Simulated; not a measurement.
# LaCuGa3, a composed functional: a self-consistent calculation at fixed positions

Program: an electronic-structure code (development build), plane waves with its own PAW datasets. The cell is strained, with displaced atoms. It was generated, and needn't be a real material.

## Input

Lengths are in Å, energies in eV and positions fractional. Keys for the starting density, mixing and convergence are left out.

```yaml
crystal:
  lattice:
    - [-0.018381, 4.201954, 0.128821]
    - [4.318874, -0.018381, 0.084494]
    - [2.047203, 1.934685, -5.271057]
  atoms:
    - { symbol: La, position: [0.135409, 0.146873, 0.718579] }
    - { symbol: Cu, position: [0.52809, 0.57293, 0.952702], spin: 1.0 }
    - { symbol: Ga, position: [0.871906, 0.403071, 0.251129] }
    - { symbol: Ga, position: [0.312146, 0.868927, 0.275024] }
    - { symbol: Ga, position: [0.781564, 0.761321, 0.497942] }
kpoints:
  mp_grid: { grid: [3, 3, 2], shift: [0, 0, 0] }
magnetization:
  spin_polarized: true
scf:
  occupations: { method: methfessel_paxton, width: 0.1506 }
hamiltonian:
  pseudopotentials: { kind: paw }
  xc:
    exchange: pbe
    correlation: pbe
    exx: { coeff: 0.194, omega: 0.133 }
basis:
  ecutwfc: 420
```

## Result

The hybrid ran on the mesh above. Its free energy and density were then corrected to a 5×5×4 mesh, by adding the change that a PBE run showed between the two meshes.

- Free energy: -24229.6914 eV per cell, -4845.9383 eV per atom (its zero depends on the PAW datasets)
- Valence electrons: 69
- k-points at the start of the run: 10
- Spin: collinear, with every site's spin moment under 0.01 μB

Electrons near each atom are the smooth valence density's integral over a sphere (radii in Å: La 1.40, Cu 1.40, Ga 1.40). The spheres may overlap, only waves up to 11 Å⁻¹ are summed, and the values aren't ionic charges.

| Atom | Electrons |
|---|---|
| La 1 | 8.18 |
| Cu 2 | 18.59 |
| Ga 3 | 12.14 |
| Ga 4 | 12.26 |
| Ga 5 | 12.51 |

Long-wave Fourier components of the smooth valence density, as its integral over the cell times exp(-iG·r), in electrons:

| h k l | d, Å | Re | Im |
|---|---|---|---|
| 0 0 1 | 5.367 | 1.85 | -10.1 |
| 0 1 0 | 4.060 | -11.7 | 14.6 |
| 1 0 0 | 3.990 | -6.81 | 6.50 |
| 0 1 1 | 3.951 | -12.2 | -2.98 |
| 1 0 1 | 3.831 | -15.9 | -9.33 |
| 1 -1 0 | 3.024 | 9.53 | -1.80 |
| 1 1 1 | 2.993 | 8.69 | -8.18 |
| 0 1 -1 | 2.809 | -16.4 | -2.81 |
| 1 0 -1 | 2.807 | -15.3 | 0.17 |
| 0 1 2 | 2.703 | -16.5 | 8.89 |
| 1 1 0 | 2.696 | 4.49 | -25.3 |
| 0 0 2 | 2.684 | 0.53 | 9.49 |
| 1 -1 -1 | 2.653 | 10.8 | -17.7 |
| 1 0 2 | 2.645 | -14.2 | 4.54 |

This state isn't known to be the ground state.
